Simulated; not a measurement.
# Bi8Mg8Ba4, r2SCAN: a self-consistent calculation at fixed positions

Program: an electronic-structure code (development build), plane waves with its own PAW datasets. The cell is strained, with displaced atoms. It was generated, and needn't be a real material.

## Input

Lengths are in Å, energies in eV and positions fractional. Keys for the starting density, mixing and convergence are left out.

```yaml
crystal:
  lattice:
    - [5.056883, 8.679348, 0.040534]
    - [-4.992553, 8.642207, -0.013775]
    - [0.045928, 0.013065, 8.519476]
  atoms:
    - { symbol: Bi, position: [0.157078, 0.205113, 0.277245] }
    - { symbol: Bi, position: [0.142551, 0.685015, 0.244683] }
    - { symbol: Bi, position: [0.663199, 0.147459, 0.265263] }
    - { symbol: Bi, position: [0.676883, 0.661797, 0.220441] }
    - { symbol: Bi, position: [0.307957, 0.38007, 0.761277] }
    - { symbol: Bi, position: [0.314323, 0.87029, 0.707777] }
    - { symbol: Bi, position: [0.811074, 0.302538, 0.81852] }
    - { symbol: Bi, position: [0.881394, 0.773107, 0.802071] }
    - { symbol: Mg, position: [0.178667, 0.176791, 0.618005] }
    - { symbol: Mg, position: [0.220929, 0.658636, 0.621473] }
    - { symbol: Mg, position: [0.688677, 0.141042, 0.647932] }
    - { symbol: Mg, position: [0.690349, 0.664301, 0.590452] }
    - { symbol: Mg, position: [0.33375, 0.346238, 0.354967] }
    - { symbol: Mg, position: [0.294882, 0.896764, 0.363145] }
    - { symbol: Mg, position: [0.836137, 0.337226, 0.365094] }
    - { symbol: Mg, position: [0.87769, 0.791363, 0.394837] }
    - { symbol: Ba, position: [0.995365, 0.001479, 0.9412] }
    - { symbol: Ba, position: [0.995253, 0.500178, 0.993334] }
    - { symbol: Ba, position: [0.501492, 0.983516, 0.953825] }
    - { symbol: Ba, position: [0.532158, 0.486688, 0.974879] }
kpoints:
  mp_grid: { grid: [2, 2, 2], shift: [0.5, 0.0, 0.0] }
magnetization:
  spin_polarized: false
scf:
  occupations: { method: fermi_dirac, width: 0.0136 }
  lower_state_search: "off"
hamiltonian:
  pseudopotentials: { kind: paw }
  xc: r2scan
basis:
  ecutwfc: 500
```

## Result

- Free energy: -138566.0395 eV per cell, -6928.3020 eV per atom (its zero depends on the PAW datasets)
- Energy extrapolated to zero smearing: -138566.0395 eV per cell
- Valence electrons: 240
- k-points at the start of the run: 4
- Spin: not polarised

Electrons near each atom are the smooth valence density's integral over a sphere (radii in Å: Bi 1.40, Mg 1.40, Ba 1.40). The spheres may overlap, only waves up to 11 Å⁻¹ are summed, and the values aren't ionic charges.

| Atom | Electrons |
|---|---|
| Bi 1 | 13.05 |
| Bi 2 | 12.99 |
| Bi 3 | 12.89 |
| Bi 4 | 12.96 |
| Bi 5 | 13.00 |
| Bi 6 | 13.08 |
| Bi 7 | 13.16 |
| Bi 8 | 13.03 |
| Mg 9 | 8.77 |
| Mg 10 | 8.80 |
| Mg 11 | 8.67 |
| Mg 12 | 8.62 |
| Mg 13 | 8.73 |
| Mg 14 | 8.73 |
| Mg 15 | 8.68 |
| Mg 16 | 8.77 |
| Ba 17 | 7.45 |
| Ba 18 | 7.44 |
| Ba 19 | 7.33 |
| Ba 20 | 7.44 |

Long-wave Fourier components of the smooth valence density, as the integral over the cell of the density times exp(-iG·r), in electrons:

| h k l | d, Å | Re | Im |
|---|---|---|---|
| 1 0 0 | 8.720 | 11.2 | -2.06 |
| 0 1 0 | 8.664 | -3.91 | 0.61 |
| 1 1 0 | 8.661 | -2.71 | 2.98 |
| 0 0 1 | 8.519 | -12.9 | 3.11 |
| 1 0 1 | 6.127 | 4.77 | 13.4 |
| 0 1 -1 | 6.098 | -5.25 | -4.16 |
| 1 1 1 | 6.082 | -0.72 | 11.6 |
| 1 1 -1 | 6.064 | 4.70 | -6.21 |
| 1 0 -1 | 6.061 | -1.13 | 16.9 |
| 0 1 1 | 6.051 | -8.44 | 1.91 |
| 1 -1 0 | 5.024 | -2.03 | -10.8 |
| 2 1 0 | 5.022 | -2.13 | 7.21 |
| 1 2 0 | 4.990 | 0.97 | -15.1 |
| 2 0 0 | 4.360 | -57.6 | -0.87 |

This state isn't known to be the ground state.
